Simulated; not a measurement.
# MoF5Cu, PBE +U: a self-consistent calculation at fixed positions

Program: an electronic-structure code (development build), plane waves with its own PAW datasets. The cell is a known structure type with other elements put in, then strained and with its atoms displaced. It was generated, and needn't be a real material.

## Input

Lengths are in Å, energies in eV and positions fractional. Keys for the starting density, mixing and convergence are left out.

```yaml
crystal:
  lattice:
    - [5.428503, -0.0086, 0.015947]
    - [0.023791, 4.876345, 0.056304]
    - [-0.542439, -1.053988, 3.403639]
  atoms:
    - { symbol: Mo, position: [0.016092, 0.979999, 0.995745] }
    - { symbol: F, position: [0.150006, 0.277782, 0.826597] }
    - { symbol: F, position: [0.859612, 0.71621, 0.188017] }
    - { symbol: F, position: [0.50639, 0.486428, 0.505735] }
    - { symbol: F, position: [0.690281, 0.132658, 0.862837] }
    - { symbol: F, position: [0.310625, 0.861299, 0.115088] }
    - { symbol: Cu, position: [0.504464, 0.492318, 0.01298] }
kpoints:
  mp_grid: { grid: [4, 4, 5], shift: [0.5, 0.5, 0.5] }
magnetization:
  spin_polarized: true
scf:
  occupations: { method: fermi_dirac }
hamiltonian:
  pseudopotentials: { kind: paw }
  xc: pbe
  hubbard:
    projectors: all-electron-ortho-atomic
    sites:
      - { species: Cu, l: d, u_eff: 6.63 }
      - { species: Mo, l: d, u_eff: 1.5 }
    double_counting: amf
basis:
  ecutwfc: 420
```

## Result

- Free energy: -15621.9726 eV per cell, -2231.7104 eV per atom (its zero depends on the PAW datasets)
- Energy extrapolated to zero smearing: -15621.9716 eV per cell
- Valence electrons: 68
- k-points at the start of the run: 40
- Spin: collinear
- Total spin moment of the cell: about 2.0 μB

Electrons near each atom are the smooth valence density's integral over a sphere (radii in Å: Mo 1.40, F 0.96, Cu 1.40). The spheres may overlap, only waves up to 11 Å⁻¹ are summed, and the values aren't ionic charges. The spin moments are the program's own, from other spheres that don't overlap.

| Atom | Electrons | Spin moment, μB |
|---|---|---|
| Mo 1 | 13.58 | 1.08 |
| F 2 | 6.77 | 0.07 |
| F 3 | 6.78 | 0.07 |
| F 4 | 6.82 | -0.03 |
| F 5 | 6.76 | 0.03 |
| F 6 | 6.87 | 0.06 |
| Cu 7 | 19.16 | -0.85 |

Long-wave Fourier components of the smooth valence density, as its integral over the cell times exp(-iG·r), in electrons:

| h k l | d, Å | Re | Im |
|---|---|---|---|
| 1 0 0 | 5.365 | -9.29 | -0.55 |
| 0 1 0 | 4.675 | -6.57 | 0.01 |
| 1 -1 0 | 3.597 | 26.5 | -4.04 |
| 1 1 0 | 3.456 | 24.5 | 1.03 |
| 0 0 1 | 3.417 | 30.6 | -0.41 |
| 0 1 -1 | 3.232 | -12.7 | -1.12 |
| 1 0 -1 | 3.105 | -1.77 | -2.18 |
| 1 1 -1 | 2.923 | 18.0 | 0.16 |
| 1 0 1 | 2.701 | -1.09 | -0.80 |
| 2 0 0 | 2.683 | 15.4 | -2.40 |
| 1 -1 1 | 2.636 | 1.70 | -2.72 |
| 0 1 1 | 2.447 | 14.9 | 2.19 |
| 2 -1 0 | 2.368 | -1.97 | -0.63 |
| 1 -1 -1 | 2.344 | 18.4 | -0.58 |

This state isn't known to be the ground state.
